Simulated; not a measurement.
# Tm2O8Cr2, PBE: a self-consistent calculation at fixed positions

Program: an electronic-structure code (development build), plane waves with its own PAW datasets. The cell is strained, with displaced atoms. It was generated, and needn't be a real material.

## Input

Lengths are in Å, energies in eV and positions fractional. Keys for the starting density, mixing and convergence are left out.

```yaml
crystal:
  lattice:
    - [-3.642061, 3.651686, 3.241437]
    - [3.601615, -3.639576, 3.181643]
    - [3.655387, 3.652901, -3.227658]
  atoms:
    - { symbol: Tm, position: [0.874964, 0.098655, 0.752447] }
    - { symbol: Tm, position: [0.10849, 0.860343, 0.236939] }
    - { symbol: O, position: [0.651355, 0.197666, 0.422967] }
    - { symbol: O, position: [0.221012, 0.25271, 0.567246] }
    - { symbol: O, position: [0.25711, 0.180736, 0.035996] }
    - { symbol: O, position: [0.1911, 0.645928, 0.928885] }
    - { symbol: O, position: [0.355845, 0.817736, 0.582707] }
    - { symbol: O, position: [0.867185, 0.389755, 0.089744] }
    - { symbol: O, position: [0.754167, 0.823349, 0.950895] }
    - { symbol: O, position: [0.843403, 0.744434, 0.439443] }
    - { symbol: Cr, position: [0.616985, 0.369466, 0.243904] }
    - { symbol: Cr, position: [0.384339, 0.647683, 0.765845] }
kpoints:
  mp_grid: { grid: [4, 4, 4], shift: [0.5, 0.0, 0.0] }
magnetization:
  spin_polarized: false
scf:
  occupations: { method: fermi_dirac }
  lower_state_search: "off"
hamiltonian:
  pseudopotentials: { kind: paw }
  xc: pbe
basis:
  ecutwfc: 420
```

## Result

- Free energy: -37124.9861 eV per cell, -3093.7488 eV per atom (its zero depends on the PAW datasets)
- Energy extrapolated to zero smearing: -37124.5359 eV per cell
- Valence electrons: 122
- k-points at the start of the run: 32
- Spin: not polarised

Electrons near each atom are the smooth valence density's integral over a sphere (radii in Å: Tm 1.40, O 0.95, Cr 1.40). The spheres may overlap, only waves up to 11 Å⁻¹ are summed, and the values aren't ionic charges.

| Atom | Electrons |
|---|---|
| Tm 1 | 20.85 |
| Tm 2 | 20.93 |
| O 3 | 5.60 |
| O 4 | 5.54 |
| O 5 | 5.65 |
| O 6 | 5.64 |
| O 7 | 5.62 |
| O 8 | 5.57 |
| O 9 | 5.65 |
| O 10 | 5.64 |
| Cr 11 | 14.73 |
| Cr 12 | 14.89 |

Long-wave Fourier components of the smooth valence density, as its integral over the cell times exp(-iG·r), in electrons:

| h k l | d, Å | Re | Im |
|---|---|---|---|
| 0 0 1 | 5.158 | 3.97 | 0.26 |
| 1 -1 0 | 5.138 | 1.05 | -2.18 |
| 1 0 -1 | 4.840 | 7.81 | 1.29 |
| 1 0 0 | 4.832 | 14.5 | -0.13 |
| 0 1 -1 | 4.814 | -6.36 | -3.15 |
| 0 1 0 | 4.779 | 14.0 | 4.90 |
| 1 -1 1 | 3.652 | -59.2 | 4.85 |
| 1 -1 -1 | 3.628 | 59.5 | -1.02 |
| 1 1 -1 | 3.211 | -2.54 | -1.45 |
| 2 -1 0 | 2.916 | -0.31 | -0.49 |
| 0 1 -2 | 2.915 | -0.87 | -1.73 |
| 1 0 -2 | 2.914 | 2.42 | -0.53 |
| 2 -1 -1 | 2.911 | 0.37 | 0.61 |
| 1 0 1 | 2.909 | 4.63 | -4.29 |

This state isn't known to be the ground state.
